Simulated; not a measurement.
# TeRb2I6, LDA: a self-consistent calculation at fixed positions

Program: an electronic-structure code (development build), plane waves with its own PAW datasets. The cell is a known structure type with other elements put in, at an estimated volume. It was generated, and needn't be a real material.

## Input

Lengths are in Å, energies in eV and positions fractional. Keys for the starting density, mixing and convergence are left out.

```yaml
crystal:
  lattice:
    - [0.0, 5.762449, 5.762449]
    - [5.762449, 0.0, 5.762449]
    - [5.762449, 5.762449, 0.0]
  atoms:
    - { symbol: Te, position: [0.0, 0.0, 0.0] }
    - { symbol: Rb, position: [0.25, 0.25, 0.25] }
    - { symbol: Rb, position: [0.75, 0.75, 0.75] }
    - { symbol: I, position: [0.76, 0.24, 0.24] }
    - { symbol: I, position: [0.24, 0.76, 0.24] }
    - { symbol: I, position: [0.24, 0.76, 0.76] }
    - { symbol: I, position: [0.76, 0.24, 0.76] }
    - { symbol: I, position: [0.24, 0.24, 0.76] }
    - { symbol: I, position: [0.76, 0.76, 0.24] }
kpoints:
  mp_grid: { grid: [3, 3, 3], shift: [0.0, 0.0, 0.0] }
magnetization:
  spin_polarized: false
scf:
  occupations: { method: gaussian, width: 0.2051 }
  lower_state_search: "off"
hamiltonian:
  pseudopotentials: { kind: paw }
  xc: lda
basis:
  ecutwfc: 420
```

## Result

- Free energy: -57309.9686 eV per cell, -6367.7743 eV per atom (its zero depends on the PAW datasets)
- Energy extrapolated to zero smearing: -57309.9686 eV per cell
- Valence electrons: 136
- k-points at the start of the run: 4
- Spin: not polarised

Electrons near each atom are the smooth valence density's integral over a sphere (radii in Å: Te 1.40, Rb 1.40, I 1.40). The spheres may overlap, only waves up to 11 Å⁻¹ are summed, and the values aren't ionic charges.

| Atom | Electrons |
|---|---|
| Te 1 | 14.13 |
| Rb 2 | 7.42 |
| Rb 3 | 7.42 |
| I 4 | 15.12 |
| I 5 | 15.12 |
| I 6 | 15.12 |
| I 7 | 15.12 |
| I 8 | 15.12 |
| I 9 | 15.12 |

Long-wave Fourier components of the smooth valence density, as its integral over the cell times exp(-iG·r), in electrons:

| h k l | d, Å | Re | Im |
|---|---|---|---|
| 0 1 0 | 6.654 | 19.6 | 0.00 |
| 1 0 0 | 6.654 | 19.6 | 0.00 |
| 1 1 1 | 6.654 | 19.6 | 0.00 |
| 0 0 1 | 6.654 | 19.6 | 0.00 |
| 0 1 1 | 5.762 | 28.7 | 0.00 |
| 1 0 1 | 5.762 | 28.7 | 0.00 |
| 1 1 0 | 5.762 | 28.7 | 0.00 |
| 0 1 -1 | 4.075 | -2.17 | 0.00 |
| 1 0 -1 | 4.075 | -2.17 | 0.00 |
| 1 1 2 | 4.075 | -2.17 | 0.00 |
| 1 2 1 | 4.075 | -2.17 | 0.00 |
| 1 -1 0 | 4.075 | -2.17 | 0.00 |
| 2 1 1 | 4.075 | -2.17 | 0.00 |
| 0 1 2 | 3.475 | 8.96 | 0.00 |

This state isn't known to be the ground state.
